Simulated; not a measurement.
# Ni4Br2, PBE with spin-orbit coupling: a self-consistent calculation at fixed positions

Program: an electronic-structure code (development build), plane waves with its own PAW datasets. The cell is a known structure type with other elements put in, at an estimated volume. It was generated, and needn't be a real material.

## Input

Lengths are in Å, energies in eV and positions fractional. Keys for the starting density, mixing and convergence are left out.

```yaml
crystal:
  lattice:
    - [0.0, 3.747035, 3.747035]
    - [3.747035, 0.0, 3.747035]
    - [3.747035, 3.747035, 0.0]
  atoms:
    - { symbol: Ni, position: [0.625, 0.625, 0.625] }
    - { symbol: Ni, position: [0.125, 0.625, 0.625] }
    - { symbol: Ni, position: [0.625, 0.625, 0.125] }
    - { symbol: Ni, position: [0.625, 0.125, 0.625] }
    - { symbol: Br, position: [0.0, 0.0, 0.0] }
    - { symbol: Br, position: [0.25, 0.25, 0.25] }
kpoints:
  mp_grid: { grid: [4, 4, 4], shift: [0.0, 0.0, 0.0] }
magnetization:
  noncollinear: true
  spin_orbit: true
scf:
  occupations: { method: fermi_dirac }
hamiltonian:
  pseudopotentials: { kind: paw_fr }
  xc: pbe
basis:
  ecutwfc: 420
```

## Result

- Free energy: -28922.3972 eV per cell, -4820.3995 eV per atom (its zero depends on the PAW datasets)
- Energy extrapolated to zero smearing: -28922.1349 eV per cell
- Valence electrons: 86
- k-points at the start of the run: 8
- Spin: spinor wavefunctions, with every site's spin moment under 0.01 μB

Electrons near each atom are the smooth valence density's integral over a sphere (radii in Å: Ni 1.38, Br 1.40). The spheres may overlap, only waves up to 11 Å⁻¹ are summed, and the values aren't ionic charges.

| Atom | Electrons |
|---|---|
| Ni 1 | 17.25 |
| Ni 2 | 17.25 |
| Ni 3 | 17.25 |
| Ni 4 | 17.25 |
| Br 5 | 6.06 |
| Br 6 | 6.06 |

Long-wave Fourier components of the smooth valence density, as its integral over the cell times exp(-iG·r), in electrons:

| h k l | d, Å | Re | Im |
|---|---|---|---|
| 1 1 1 | 4.327 | -17.5 | -17.5 |
| 0 0 1 | 4.327 | -17.5 | 17.5 |
| 0 1 0 | 4.327 | -17.5 | 17.5 |
| 1 0 0 | 4.327 | -17.5 | 17.5 |
| 1 1 2 | 2.650 | 4.42 | 0.00 |
| 1 2 1 | 2.650 | 4.42 | 0.00 |
| 1 -1 0 | 2.650 | 4.42 | 0.00 |
| 2 1 1 | 2.650 | 4.42 | 0.00 |
| 0 1 -1 | 2.650 | 4.42 | 0.00 |
| 1 0 -1 | 2.650 | 4.42 | 0.00 |
| 0 2 1 | 2.260 | 17.6 | 17.6 |
| 1 2 2 | 2.260 | 17.6 | -17.6 |
| 2 0 1 | 2.260 | 17.6 | 17.6 |
| 2 1 2 | 2.260 | 17.6 | -17.6 |

A later search on this cell and these settings reached a state 39 meV per atom lower, so the state above isn't the ground state.
